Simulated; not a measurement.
# Si2UOs2, PBE: a self-consistent calculation at fixed positions

Program: an electronic-structure code (development build), plane waves with its own PAW datasets. The cell matches entry 1537976 of the Crystallography Open Database, at 1.033 times its volume per atom.

## Input

Lengths are in Å, energies in eV and positions fractional. Keys for the starting density, mixing and convergence are left out.

```yaml
crystal:
  lattice:
    - [0.0, 4.166117, 0.0]
    - [4.166117, 0.0, 0.0]
    - [2.083059, 2.083059, -4.876542]
  atoms:
    - { symbol: Si, position: [0.375, 0.375, 0.25] }
    - { symbol: Si, position: [0.625, 0.625, 0.75] }
    - { symbol: U, position: [0.0, 0.0, 0.0] }
    - { symbol: Os, position: [0.75, 0.25, 0.5] }
    - { symbol: Os, position: [0.25, 0.75, 0.5] }
kpoints:
  mp_grid: { grid: [5, 5, 4], shift: [0.0, 0.0, 0.0] }
magnetization:
  spin_polarized: false
scf:
  occupations: { method: fermi_dirac }
  lower_state_search: "off"
hamiltonian:
  pseudopotentials: { kind: paw }
  xc: pbe
basis:
  ecutwfc: 420
```

## Result

- Free energy: -38133.7921 eV per cell, -7626.7584 eV per atom (its zero depends on the PAW datasets)
- Energy extrapolated to zero smearing: -38133.6964 eV per cell
- Valence electrons: 54
- k-points at the start of the run: 33
- Spin: not polarised

Electrons near each atom are the smooth valence density's integral over a sphere (radii in Å: Si 1.40, U 1.40, Os 1.40). The spheres may overlap, only waves up to 11 Å⁻¹ are summed, and the values aren't ionic charges.

| Atom | Electrons |
|---|---|
| Si 1 | 4.09 |
| Si 2 | 4.09 |
| U 3 | 10.79 |
| Os 4 | 15.11 |
| Os 5 | 15.11 |

Long-wave Fourier components of the smooth valence density, as the integral over the cell of the density times exp(-iG·r), in electrons:

| h k l | d, Å | Re | Im |
|---|---|---|---|
| 0 0 1 | 4.877 | -16.1 | 0.00 |
| 0 1 0 | 3.831 | 5.00 | 0.00 |
| 0 1 1 | 3.831 | 5.00 | 0.00 |
| 1 0 0 | 3.831 | 5.00 | 0.00 |
| 1 0 1 | 3.831 | 5.00 | 0.00 |
| 1 1 1 | 2.946 | -10.6 | 0.00 |
| 1 -1 0 | 2.946 | -10.6 | 0.00 |
| 0 1 2 | 2.563 | 4.86 | 0.00 |
| 0 1 -1 | 2.563 | 4.86 | 0.00 |
| 1 0 2 | 2.563 | 4.86 | 0.00 |
| 1 0 -1 | 2.563 | 4.86 | 0.00 |
| 1 1 0 | 2.522 | 18.5 | 0.00 |
| 1 1 2 | 2.522 | 18.5 | 0.00 |
| 1 -1 1 | 2.522 | 18.5 | 0.00 |

This state isn't known to be the ground state.
